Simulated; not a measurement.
# Tl4Mo2, a composed functional: a self-consistent calculation at fixed positions

Program: an electronic-structure code (development build), plane waves with its own PAW datasets. The cell is a known structure type with other elements put in, then strained and with its atoms displaced. It was generated, and needn't be a real material.

## Input

Lengths are in Å, energies in eV and positions fractional. Keys for the starting density, mixing and convergence are left out.

```yaml
crystal:
  lattice:
    - [1.859469, 3.199311, -0.00908]
    - [-1.813667, 3.172868, -0.027699]
    - [0.051529, -2.200237, 13.269278]
  atoms:
    - { symbol: Tl, position: [0.347276, 0.261919, 0.862005] }
    - { symbol: Tl, position: [0.745569, 0.716993, 0.141637] }
    - { symbol: Tl, position: [0.04627, 0.169109, 0.377296] }
    - { symbol: Tl, position: [0.908652, 0.819027, 0.634839] }
    - { symbol: Mo, position: [0.400343, 0.429068, 0.250223] }
    - { symbol: Mo, position: [0.574321, 0.571153, 0.761897] }
kpoints:
  mp_grid: { grid: [6, 6, 2], shift: [0.5, 0.5, 0.0] }
magnetization:
  spin_polarized: false
scf:
  occupations: { method: fermi_dirac }
  lower_state_search: "off"
hamiltonian:
  pseudopotentials: { kind: paw }
  xc: { exchange: rpw86, correlation: pbe }
basis:
  ecutwfc: 420
```

## Result

- Free energy: -56090.6776 eV per cell, -9348.4463 eV per atom (its zero depends on the PAW datasets)
- Energy extrapolated to zero smearing: -56090.5541 eV per cell
- Valence electrons: 80
- k-points at the start of the run: 36
- Spin: not polarised

Electrons near each atom are the smooth valence density's integral over a sphere (radii in Å: Tl 1.40, Mo 1.40). The spheres may overlap, only waves up to 11 Å⁻¹ are summed, and the values aren't ionic charges.

| Atom | Electrons |
|---|---|
| Tl 1 | 11.72 |
| Tl 2 | 11.60 |
| Tl 3 | 11.44 |
| Tl 4 | 11.44 |
| Mo 5 | 12.88 |
| Mo 6 | 13.02 |

Long-wave Fourier components of the smooth valence density, as its integral over the cell times exp(-iG·r), in electrons:

| h k l | d, Å | Re | Im |
|---|---|---|---|
| 0 0 1 | 13.256 | -0.28 | 0.44 |
| 0 0 2 | 6.628 | -29.5 | 2.04 |
| 0 0 3 | 4.419 | -4.66 | -0.80 |
| 0 0 4 | 3.314 | -12.6 | 0.41 |
| 1 0 0 | 3.192 | -5.33 | 2.07 |
| 1 1 -1 | 3.179 | -6.71 | 1.30 |
| 1 0 -1 | 3.160 | -9.68 | 3.87 |
| 0 1 0 | 3.149 | -10.2 | 0.14 |
| 1 1 0 | 3.140 | -3.12 | 3.69 |
| 0 1 -1 | 3.130 | -0.94 | -0.33 |
| 1 0 1 | 3.051 | -14.5 | -3.98 |
| 1 1 -2 | 3.044 | -14.7 | -6.73 |
| 0 1 1 | 3.001 | -11.2 | 0.79 |
| 1 0 -2 | 2.967 | -4.03 | 3.94 |

This state isn't known to be the ground state.
